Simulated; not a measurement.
# GeCd2S4Ba, r2SCAN: a self-consistent calculation at fixed positions

Program: an electronic-structure code (development build), plane waves with its own PAW datasets. The cell is a known structure type with other elements put in, at an estimated volume. It was generated, and needn't be a real material.

## Input

Lengths are in Å, energies in eV and positions fractional. Keys for the starting density, mixing and convergence are left out.

```yaml
crystal:
  lattice:
    - [-3.42559, 3.42559, 4.022108]
    - [3.42559, -3.42559, 4.022108]
    - [3.42559, 3.42559, -4.022108]
  atoms:
    - { symbol: Ge, position: [0.5, 0.5, 0.0] }
    - { symbol: Cd, position: [0.75, 0.25, 0.5] }
    - { symbol: Cd, position: [0.25, 0.75, 0.5] }
    - { symbol: S, position: [0.5323, 0.5323, 0.3766] }
    - { symbol: S, position: [0.4677, 0.8443, 0.0] }
    - { symbol: S, position: [0.1557, 0.1557, 0.6234] }
    - { symbol: S, position: [0.8443, 0.4677, 0.0] }
    - { symbol: Ba, position: [0.0, 0.0, 0.0] }
kpoints:
  mp_grid: { grid: [4, 4, 4], shift: [0.0, 0.0, 0.0] }
magnetization:
  spin_polarized: false
scf:
  occupations: { method: fermi_dirac }
  lower_state_search: "off"
hamiltonian:
  pseudopotentials: { kind: paw }
  xc: r2scan
basis:
  ecutwfc: 500
```

## Result

- Free energy: -30433.0860 eV per cell, -3804.1357 eV per atom (its zero depends on the PAW datasets)
- Energy extrapolated to zero smearing: -30433.0228 eV per cell
- Valence electrons: 88
- k-points at the start of the run: 13
- Spin: not polarised

Electrons near each atom are the smooth valence density's integral over a sphere (radii in Å: Ge 1.40, Cd 1.40, S 1.32, Ba 1.40). The spheres may overlap, only waves up to 11 Å⁻¹ are summed, and the values aren't ionic charges.

| Atom | Electrons |
|---|---|
| Ge 1 | 13.43 |
| Cd 2 | 18.72 |
| Cd 3 | 18.72 |
| S 4 | 5.44 |
| S 5 | 5.44 |
| S 6 | 5.44 |
| S 7 | 5.44 |
| Ba 8 | 7.32 |

Long-wave Fourier components of the smooth valence density, as its integral over the cell times exp(-iG·r), in electrons:

| h k l | d, Å | Re | Im |
|---|---|---|---|
| 1 0 -1 | 5.216 | -9.28 | 0.00 |
| 0 1 0 | 5.216 | -9.28 | 0.00 |
| 0 1 -1 | 5.216 | -9.28 | 0.00 |
| 1 0 0 | 5.216 | -9.28 | 0.00 |
| 0 0 1 | 4.845 | -13.3 | 0.00 |
| 1 -1 0 | 4.845 | -13.3 | 0.00 |
| 1 1 -1 | 4.022 | -21.1 | 0.00 |
| 1 -1 -1 | 3.426 | 34.4 | 0.00 |
| 1 -1 1 | 3.426 | 34.4 | 0.00 |
| 1 1 -2 | 3.095 | 40.1 | -8.86 |
| 2 0 -1 | 3.095 | 40.1 | 8.86 |
| 0 2 -1 | 3.095 | 40.1 | 8.86 |
| 1 1 0 | 3.095 | 40.1 | -8.86 |
| 0 1 1 | 2.863 | -4.74 | 5.32 |

This state isn't known to be the ground state.
